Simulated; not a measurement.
# SrAs, a composed functional: a self-consistent calculation at fixed positions

Program: an electronic-structure code (development build), plane waves with its own PAW datasets. The cell is a known structure type with other elements put in, then strained and with its atoms displaced. It was generated, and needn't be a real material.

## Input

Lengths are in Å, energies in eV and positions fractional. Keys for the starting density, mixing and convergence are left out.

```yaml
crystal:
  lattice:
    - [0.094239, 2.834822, 3.019971]
    - [3.179401, -0.033743, 3.147953]
    - [3.180862, 2.964265, -0.035204]
  atoms:
    - { symbol: Sr, position: [0.411852, 0.509195, 0.570323] }
    - { symbol: As, position: [0.983772, 0.124953, 0.959278] }
kpoints:
  mp_grid: { grid: [4, 3, 3], shift: [0, 0, 0] }
magnetization:
  spin_polarized: false
scf:
  occupations: { method: fermi_dirac }
hamiltonian:
  pseudopotentials: { kind: paw }
  xc: { exchange: pbe, correlation: pbe, exx: { coeff: 0.22 } }
basis:
  ecutwfc: 420
```

## Result

The hybrid ran on the mesh above. Its free energy and density were then corrected to a 5×5×5 mesh, by adding the change that a PBE run showed between the two meshes.

- Free energy: -8403.6872 eV per cell, -4201.8436 eV per atom (its zero depends on the PAW datasets)
- Valence electrons: 25
- k-points at the start of the run: 19
- Spin: not polarised

Electrons near each atom are the smooth valence density's integral over a sphere (radii in Å: Sr 1.40, As 1.40). The spheres may overlap, only waves up to 11 Å⁻¹ are summed, and the values aren't ionic charges.

| Atom | Electrons |
|---|---|
| Sr 1 | 8.20 |
| As 2 | 14.10 |

Long-wave Fourier components of the smooth valence density, as the integral over the cell of the density times exp(-iG·r), in electrons:

| h k l | d, Å | Re | Im |
|---|---|---|---|
| 0 0 1 | 3.585 | 5.78 | 5.24 |
| 0 1 0 | 3.576 | 2.35 | -7.61 |
| 1 1 1 | 3.520 | 4.63 | -4.92 |
| 1 0 0 | 3.381 | 6.36 | -1.69 |
| 0 1 1 | 3.131 | 13.2 | -7.54 |
| 1 1 0 | 3.097 | 12.2 | -4.35 |
| 1 0 1 | 2.912 | 13.6 | 3.97 |
| 1 2 1 | 2.237 | 5.72 | -7.43 |
| 0 1 -1 | 2.182 | 6.49 | -5.60 |
| 1 0 -1 | 2.168 | 9.15 | 1.14 |
| 1 1 2 | 2.168 | 10.1 | -2.34 |
| 1 -1 0 | 2.098 | 6.82 | 7.29 |
| 2 1 1 | 2.066 | 9.09 | -0.94 |
| 1 2 0 | 1.899 | -1.23 | -7.56 |

This state isn't known to be the ground state.
